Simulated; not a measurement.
# N4H8MnCl2, PBE: a self-consistent calculation at fixed positions

Program: an electronic-structure code (development build), plane waves with its own PAW datasets. The cell is strained, with displaced atoms. It was generated, and needn't be a real material.

## Input

Lengths are in Å, energies in eV and positions fractional. Keys for the starting density, mixing and convergence are left out.

```yaml
crystal:
  lattice:
    - [4.546851, 3.943732, 0.013508]
    - [4.695526, -4.112267, 0.010699]
    - [1.155931, -0.022729, -4.168986]
  atoms:
    - { symbol: "N", position: [0.245435, 0.86071, 0.604004] }
    - { symbol: "N", position: [0.154376, 0.748225, 0.385726] }
    - { symbol: "N", position: [0.749118, 0.148724, 0.38209] }
    - { symbol: "N", position: [0.845167, 0.242765, 0.615615] }
    - { symbol: H, position: [0.329665, 0.994627, 0.48953] }
    - { symbol: H, position: [0.018034, 0.67761, 0.513748] }
    - { symbol: H, position: [0.662748, 0.010098, 0.525151] }
    - { symbol: H, position: [0.98251, 0.32676, 0.479151] }
    - { symbol: Mn, position: [0.999049, 0.000969, 0.011158] }
    - { symbol: Cl, position: [0.283197, 0.280299, 0.991678] }
    - { symbol: Cl, position: [0.723806, 0.71308, 0.990517] }
    - { symbol: H, position: [0.367111, 0.713974, 0.716573] }
    - { symbol: H, position: [0.283208, 0.637822, 0.289197] }
    - { symbol: H, position: [0.628197, 0.26983, 0.299089] }
    - { symbol: H, position: [0.730902, 0.369403, 0.687861] }
kpoints:
  mp_grid: { grid: [3, 3, 4], shift: [0.0, 0.5, 0.0] }
magnetization:
  spin_polarized: false
scf:
  occupations: { method: fermi_dirac }
  lower_state_search: "off"
hamiltonian:
  pseudopotentials: { kind: paw }
  xc: pbe
basis:
  ecutwfc: 420
```

## Result

- Free energy: -7723.2110 eV per cell, -514.8807 eV per atom (its zero depends on the PAW datasets)
- Energy extrapolated to zero smearing: -7723.0795 eV per cell
- Valence electrons: 57
- k-points at the start of the run: 19
- Spin: not polarised

Electrons near each atom are the smooth valence density's integral over a sphere (radii in Å: N 1.02, H 0.66, Mn 1.40, Cl 1.28). The spheres may overlap, only waves up to 11 Å⁻¹ are summed, and the values aren't ionic charges.

| Atom | Electrons |
|---|---|
| N 1 | 5.23 |
| N 2 | 5.38 |
| N 3 | 5.31 |
| N 4 | 5.34 |
| H 5 | 0.94 |
| H 6 | 0.99 |
| H 7 | 0.84 |
| H 8 | 0.90 |
| Mn 9 | 14.14 |
| Cl 10 | 6.18 |
| Cl 11 | 6.18 |
| H 12 | 0.72 |
| H 13 | 0.90 |
| H 14 | 0.93 |
| H 15 | 0.94 |

Long-wave Fourier components of the smooth valence density, as its integral over the cell times exp(-iG·r), in electrons:

| h k l | d, Å | Re | Im |
|---|---|---|---|
| 0 1 0 | 6.081 | 16.3 | -0.30 |
| 1 0 0 | 5.872 | 15.9 | 0.12 |
| 1 1 0 | 4.454 | 17.6 | 0.13 |
| 0 0 1 | 4.172 | 6.38 | -0.51 |
| 1 -1 0 | 4.026 | 5.70 | -0.36 |
| 0 1 1 | 3.774 | 6.39 | -0.89 |
| 1 0 1 | 3.720 | 6.56 | -0.58 |
| 1 1 1 | 3.549 | 1.33 | -1.34 |
| 0 1 -1 | 3.182 | 4.68 | 0.68 |
| 1 0 -1 | 3.152 | 5.65 | 0.94 |
| 0 2 0 | 3.040 | -5.25 | -0.79 |
| 2 0 0 | 2.936 | -5.66 | 0.20 |
| 1 -1 -1 | 2.898 | 25.9 | 0.13 |
| 1 -1 1 | 2.896 | 26.1 | 0.14 |

This state isn't known to be the ground state.
